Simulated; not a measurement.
# Pb4O2F2Cl2, revPBE with spin-orbit coupling: a self-consistent calculation at fixed positions

Program: an electronic-structure code (development build), plane waves with its own PAW datasets. The cell matches entry 9012903 of the Crystallography Open Database, at 1.036 times its volume per atom.

## Input

Lengths are in Å, energies in eV and positions fractional. Keys for the starting density, mixing and convergence are left out.

```yaml
crystal:
  lattice:
    - [-5.790836, 0.0, 0.0]
    - [0.0, -5.795694, 0.0]
    - [0.0, 2.897847, 6.345824]
  atoms:
    - { symbol: Pb, position: [0.77954, 0.89651, 0.29302] }
    - { symbol: Pb, position: [0.22046, 0.39651, 0.29302] }
    - { symbol: Pb, position: [0.77954, 0.60349, 0.70698] }
    - { symbol: Pb, position: [0.22046, 0.10349, 0.70698] }
    - { symbol: O, position: [0.0, 0.25, 0.5] }
    - { symbol: O, position: [0.0, 0.75, 0.5] }
    - { symbol: F, position: [0.5, 0.25, 0.5] }
    - { symbol: F, position: [0.5, 0.75, 0.5] }
    - { symbol: Cl, position: [0.7773, 0.25, 0.0] }
    - { symbol: Cl, position: [0.2227, 0.75, 0.0] }
kpoints:
  mp_grid: { grid: [3, 4, 3], shift: [0.5, 0.5, 0.0] }
magnetization:
  noncollinear: true
  spin_orbit: true
scf:
  occupations: { method: fermi_dirac }
hamiltonian:
  pseudopotentials: { kind: paw_fr }
  xc: revpbe
basis:
  ecutwfc: 420
```

## Result

- Free energy: -52749.2407 eV per cell, -5274.9241 eV per atom (its zero depends on the PAW datasets)
- Energy extrapolated to zero smearing: -52749.2407 eV per cell
- Valence electrons: 96
- k-points at the start of the run: 12
- Spin: spinor wavefunctions, with every site's spin moment under 0.01 μB

Electrons near each atom are the smooth valence density's integral over a sphere (radii in Å: Pb 1.40, O 0.95, F 0.96, Cl 1.28). The spheres may overlap, only waves up to 11 Å⁻¹ are summed, and the values aren't ionic charges.

| Atom | Electrons |
|---|---|
| Pb 1 | 11.86 |
| Pb 2 | 11.86 |
| Pb 3 | 11.86 |
| Pb 4 | 11.86 |
| O 5 | 5.62 |
| O 6 | 5.62 |
| F 7 | 6.68 |
| F 8 | 6.68 |
| Cl 9 | 6.19 |
| Cl 10 | 6.19 |

Long-wave Fourier components of the smooth valence density, as its integral over the cell times exp(-iG·r), in electrons:

| h k l | d, Å | Re | Im |
|---|---|---|---|
| 0 0 1 | 6.346 | -25.0 | 0.00 |
| 1 0 0 | 5.791 | 8.42 | 0.00 |
| 1 0 1 | 4.277 | 1.71 | 0.00 |
| 1 0 -1 | 4.277 | 1.71 | 0.00 |
| 1 1 0 | 3.898 | -12.8 | 0.00 |
| 1 1 -1 | 3.898 | -12.8 | 0.00 |
| 1 -1 0 | 3.898 | 12.8 | 0.00 |
| 1 -1 1 | 3.898 | 12.8 | 0.00 |
| 0 0 2 | 3.173 | 1.21 | 0.00 |
| 1 1 1 | 2.943 | 33.4 | 0.00 |
| 1 1 -2 | 2.943 | 33.4 | 0.00 |
| 1 -1 2 | 2.943 | -33.4 | 0.00 |
| 1 -1 -1 | 2.943 | -33.4 | 0.00 |
| 0 2 -1 | 2.898 | -15.9 | 0.00 |

This state isn't known to be the ground state.
